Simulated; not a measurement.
# F11Cu2OPt2, r2SCAN: a self-consistent calculation at fixed positions

Program: an electronic-structure code (development build), plane waves with its own PAW datasets. The cell is a crystal's, with a point defect. It was generated, and needn't be a real material.

## Input

Lengths are in Å, energies in eV and positions fractional. Keys for the starting density, mixing and convergence are left out.

```yaml
crystal:
  lattice:
    - [2.447105, 4.332506, 0.007768]
    - [-4.982613, 0.001038, -0.007276]
    - [-2.366591, -1.381765, 9.305321]
  atoms:
    - { symbol: F, position: [0.361731, 0.261565, 0.135569] }
    - { symbol: F, position: [0.630056, 0.76356, 0.868898] }
    - { symbol: Cu, position: [0.007969, 0.009769, 0.995586] }
    - { symbol: Cu, position: [0.485834, 0.496066, 0.493392] }
    - { symbol: F, position: [0.708388, 0.965327, 0.113008] }
    - { symbol: F, position: [0.291507, 0.042426, 0.872539] }
    - { symbol: F, position: [0.467511, 0.845752, 0.379143] }
    - { symbol: F, position: [0.523624, 0.136896, 0.631501] }
    - { symbol: F, position: [0.022226, 0.596485, 0.131749] }
    - { symbol: O, position: [0.001873, 0.428236, 0.867895] }
    - { symbol: F, position: [0.067384, 0.184958, 0.37359] }
    - { symbol: F, position: [0.908504, 0.790054, 0.624468] }
    - { symbol: F, position: [0.731186, 0.490802, 0.37311] }
    - { symbol: F, position: [0.228876, 0.509354, 0.62606] }
    - { symbol: Pt, position: [0.711922, 0.221784, 0.238053] }
    - { symbol: Pt, position: [0.269172, 0.767599, 0.753646] }
kpoints:
  mp_grid: { grid: [4, 4, 2], shift: [0.5, 0.0, 0.5] }
magnetization:
  spin_polarized: false
scf:
  occupations: { method: fermi_dirac }
  lower_state_search: "off"
hamiltonian:
  pseudopotentials: { kind: paw }
  xc: r2scan
basis:
  ecutwfc: 500
```

## Result

- Free energy: -47799.7121 eV per cell, -2987.4820 eV per atom (its zero depends on the PAW datasets)
- Energy extrapolated to zero smearing: -47799.4817 eV per cell
- Valence electrons: 157
- k-points at the start of the run: 16
- Spin: not polarised

Electrons near each atom are the smooth valence density's integral over a sphere (radii in Å: F 0.96, Cu 1.40, O 0.95, Pt 1.40). The spheres may overlap, only waves up to 11 Å⁻¹ are summed, and the values aren't ionic charges.

| Atom | Electrons |
|---|---|
| F 1 | 6.78 |
| F 2 | 6.78 |
| Cu 3 | 18.56 |
| Cu 4 | 18.75 |
| F 5 | 6.73 |
| F 6 | 6.74 |
| F 7 | 6.72 |
| F 8 | 6.75 |
| F 9 | 6.69 |
| O 10 | 5.54 |
| F 11 | 6.71 |
| F 12 | 6.71 |
| F 13 | 6.71 |
| F 14 | 6.75 |
| Pt 15 | 17.28 |
| Pt 16 | 17.78 |

Long-wave Fourier components of the smooth valence density, as its integral over the cell times exp(-iG·r), in electrons:

| h k l | d, Å | Re | Im |
|---|---|---|---|
| 0 0 1 | 9.310 | 0.44 | -0.41 |
| 0 0 2 | 4.655 | 3.20 | -0.02 |
| 0 1 0 | 4.292 | 5.35 | 0.40 |
| 1 0 0 | 4.287 | -6.00 | -3.11 |
| 1 -1 -1 | 4.240 | -2.50 | 1.28 |
| 0 1 1 | 4.134 | 4.36 | 0.35 |
| 1 0 -1 | 4.129 | 2.85 | -1.49 |
| 1 -1 0 | 4.127 | 3.75 | 1.13 |
| 0 1 -1 | 3.698 | 62.6 | -2.67 |
| 1 0 1 | 3.694 | 58.8 | 2.61 |
| 1 -1 -2 | 3.636 | 60.1 | -2.01 |
| 1 -1 1 | 3.433 | -0.60 | -1.85 |
| 0 1 2 | 3.414 | -4.82 | 0.80 |
| 1 0 -2 | 3.411 | 3.74 | 1.72 |

This state isn't known to be the ground state.
